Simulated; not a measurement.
# OsC2N2S2, r2SCAN: a self-consistent calculation at fixed positions

Program: an electronic-structure code (development build), plane waves with its own PAW datasets. The cell is a known structure type with other elements put in, then strained and with its atoms displaced. It was generated, and needn't be a real material.

## Input

Lengths are in Å, energies in eV and positions fractional. Keys for the starting density, mixing and convergence are left out.

```yaml
crystal:
  lattice:
    - [0.010273, 3.710896, -0.046021]
    - [5.30953, -1.840857, -0.075186]
    - [1.710303, 0.077653, -6.00083]
  atoms:
    - { symbol: Os, position: [0.988307, 0.997259, 0.998135] }
    - { symbol: C, position: [0.76421, 0.519948, 0.772434] }
    - { symbol: C, position: [0.24192, 0.488685, 0.213061] }
    - { symbol: "N", position: [0.867601, 0.714248, 0.821889] }
    - { symbol: "N", position: [0.133964, 0.279069, 0.174611] }
    - { symbol: S, position: [0.613103, 0.225756, 0.730756] }
    - { symbol: S, position: [0.391679, 0.781504, 0.268171] }
kpoints:
  mp_grid: { grid: [5, 4, 3], shift: [0.0, 0.5, 0.5] }
magnetization:
  spin_polarized: false
scf:
  occupations: { method: cold, width: 0.2564 }
  lower_state_search: "off"
hamiltonian:
  pseudopotentials: { kind: paw }
  xc: r2scan
basis:
  ecutwfc: 500
```

## Result

- Free energy: -14479.7655 eV per cell, -2068.5379 eV per atom (its zero depends on the PAW datasets)
- Energy extrapolated to zero smearing: -14479.7655 eV per cell
- Valence electrons: 46
- k-points at the start of the run: 30
- Spin: not polarised

Electrons near each atom are the smooth valence density's integral over a sphere (radii in Å: Os 1.40, C 1.06, N 1.02, S 1.32). The spheres may overlap, only waves up to 11 Å⁻¹ are summed, and the values aren't ionic charges.

| Atom | Electrons |
|---|---|
| Os 1 | 14.78 |
| C 2 | 4.87 |
| C 3 | 4.65 |
| N 4 | 5.38 |
| N 5 | 5.27 |
| S 6 | 5.68 |
| S 7 | 5.62 |

Long-wave Fourier components of the smooth valence density, as its integral over the cell times exp(-iG·r), in electrons:

| h k l | d, Å | Re | Im |
|---|---|---|---|
| 0 0 1 | 5.967 | 17.8 | 0.26 |
| 0 1 0 | 5.084 | 6.34 | 0.30 |
| 0 1 1 | 4.587 | 10.3 | -0.08 |
| 1 -1 0 | 3.487 | 10.1 | 0.42 |
| 1 0 0 | 3.483 | 10.8 | 0.84 |
| 0 1 -1 | 3.410 | 9.32 | 0.32 |
| 1 0 1 | 3.184 | -0.59 | 0.73 |
| 1 -1 -1 | 3.117 | -1.21 | 0.70 |
| 0 0 2 | 2.983 | -3.79 | -0.28 |
| 0 1 2 | 2.981 | 6.63 | 0.43 |
| 1 -1 1 | 2.914 | 22.8 | 0.77 |
| 1 0 -1 | 2.859 | 22.2 | 0.12 |
| 0 2 1 | 2.632 | 11.0 | 0.27 |
| 0 2 0 | 2.542 | 2.13 | 0.00 |

This state isn't known to be the ground state.
